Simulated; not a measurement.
# Cd2Cl8K2, a composed functional: a self-consistent calculation at fixed positions

Program: an electronic-structure code (development build), plane waves with its own PAW datasets. The cell is a slab in vacuum. It was generated, and needn't be a real material.

## Input

Lengths are in Å, energies in eV and positions fractional. Keys for the starting density, mixing and convergence are left out.

```yaml
crystal:
  lattice:
    - [9.2319, 0.0, 0.0]
    - [3.733413, -8.13695, 0.0]
    - [0.0, 0.0, 15.57691]
  atoms:
    - { symbol: Cd, position: [0.999651, 0.749991, 0.077842] }
    - { symbol: Cd, position: [0.505877, 0.753638, 0.224114] }
    - { symbol: Cl, position: [0.962335, 0.62759, 0.196141] }
    - { symbol: Cl, position: [0.61626, 0.460382, 0.204432] }
    - { symbol: Cl, position: [0.373434, 0.208399, 0.249894] }
    - { symbol: Cl, position: [0.218712, 0.873967, 0.250221] }
    - { symbol: Cl, position: [0.536169, 0.87978, 0.102247] }
    - { symbol: Cl, position: [0.881602, 0.033538, 0.101168] }
    - { symbol: Cl, position: [0.135412, 0.294902, 0.045059] }
    - { symbol: Cl, position: [0.293277, 0.62575, 0.048436] }
    - { symbol: K, position: [0.505202, 0.248925, 0.077283] }
    - { symbol: K, position: [0.996964, 0.247755, 0.227107] }
kpoints:
  mp_grid: { grid: [2, 3, 1], shift: [0.0, 0.0, 0.0] }
magnetization:
  spin_polarized: false
scf:
  occupations: { method: fermi_dirac }
  lower_state_search: "off"
hamiltonian:
  pseudopotentials: { kind: paw }
  xc:
    exchange: { pbe: { weight: 1.0, kappa: 0.591, mu: 0.2099 } }
    correlation: pbesol
basis:
  ecutwfc: 420
```

## Result

- Free energy: -28208.2959 eV per cell, -2350.6913 eV per atom (its zero depends on the PAW datasets)
- Energy extrapolated to zero smearing: -28208.0238 eV per cell
- Valence electrons: 114
- k-points at the start of the run: 4
- Spin: not polarised

Electrons near each atom are the smooth valence density's integral over a sphere (radii in Å: Cd 1.40, Cl 1.28, K 1.40). The spheres may overlap, only waves up to 11 Å⁻¹ are summed, and the values aren't ionic charges.

| Atom | Electrons |
|---|---|
| Cd 1 | 18.80 |
| Cd 2 | 18.75 |
| Cl 3 | 6.21 |
| Cl 4 | 6.17 |
| Cl 5 | 5.99 |
| Cl 6 | 6.13 |
| Cl 7 | 6.18 |
| Cl 8 | 6.21 |
| Cl 9 | 5.98 |
| Cl 10 | 6.10 |
| K 11 | 7.81 |
| K 12 | 7.79 |

Long-wave Fourier components of the smooth valence density, as its integral over the cell times exp(-iG·r), in electrons:

| h k l | d, Å | Re | Im |
|---|---|---|---|
| 0 0 1 | 15.577 | 57.7 | -80.1 |
| 1 0 0 | 8.391 | -0.81 | -9.51 |
| 0 1 0 | 8.137 | 0.71 | 24.0 |
| 0 0 2 | 7.788 | -19.2 | -57.0 |
| 1 1 0 | 7.649 | -0.76 | 0.57 |
| 1 0 1 | 7.387 | 5.22 | 3.85 |
| 1 0 -1 | 7.387 | 13.5 | -11.3 |
| 0 1 1 | 7.212 | 17.5 | 11.8 |
| 0 1 -1 | 7.212 | -18.2 | 14.2 |
| 1 1 1 | 6.866 | -13.4 | 19.8 |
| 1 1 -1 | 6.866 | 12.6 | 18.6 |
| 1 0 2 | 5.708 | 22.1 | -7.84 |
| 1 0 -2 | 5.708 | 15.9 | 4.13 |
| 0 1 2 | 5.626 | 15.9 | -5.96 |

This state isn't known to be the ground state.
